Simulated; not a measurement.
# Cl, PBE: a self-consistent calculation at fixed positions

Program: an electronic-structure code (development build), plane waves with its own PAW datasets. The system is an isolated atom, molecule or cluster in a periodic box.

## Input

Lengths are in Å, energies in eV and positions fractional. Keys for the starting density, mixing and convergence are left out.

```yaml
crystal:
  lattice:
    - [9.143936, 0.0, 0.0]
    - [0.0, 9.655683, 0.0]
    - [0.0, 0.0, 7.299489]
  atoms:
    - { symbol: Cl, position: [0.288502, 0.308785, 0.728994] }
kpoints:
  mp_grid: { grid: [1, 1, 1], shift: [0.0, 0.0, 0.0] }
magnetization:
  spin_polarized: false
scf:
  occupations: { method: fermi_dirac }
  lower_state_search: "off"
hamiltonian:
  pseudopotentials: { kind: paw }
  xc: pbe
basis:
  ecutwfc: 420
```

## Result

- Free energy: -1077.9582 eV per cell, -1077.9582 eV per atom (its zero depends on the PAW datasets)
- Energy extrapolated to zero smearing: -1077.8230 eV per cell
- Valence electrons: 7
- k-points at the start of the run: 1
- Spin: not polarised

Electrons near each atom are the smooth valence density's integral over a sphere (radii in Å: Cl 1.28). The spheres may overlap, only waves up to 11 Å⁻¹ are summed, and the values aren't ionic charges.

| Atom | Electrons |
|---|---|
| Cl 1 | 5.82 |

Long-wave Fourier components of the smooth valence density, as its integral over the cell times exp(-iG·r), in electrons:

| h k l | d, Å | Re | Im |
|---|---|---|---|
| 0 1 0 | 9.656 | -2.35 | -6.07 |
| 1 0 0 | 9.144 | -1.55 | -6.27 |
| 0 0 1 | 7.300 | -0.81 | 6.11 |
| 1 1 0 | 6.639 | -4.92 | 3.45 |
| 1 -1 0 | 6.639 | 5.95 | 0.76 |
| 0 1 1 | 5.823 | 5.58 | -1.35 |
| 0 1 -1 | 5.823 | -5.03 | 2.76 |
| 1 0 1 | 5.705 | 5.66 | -0.62 |
| 1 0 -1 | 5.705 | -5.30 | 2.08 |
| 1 1 1 | 4.912 | -2.45 | -4.70 |
| 1 1 -1 | 4.912 | 3.59 | 3.91 |
| 1 -1 1 | 4.912 | -1.36 | 5.13 |
| 1 -1 -1 | 4.912 | -0.02 | -5.30 |
| 0 2 0 | 4.828 | -3.88 | 3.54 |

This state isn't known to be the ground state.
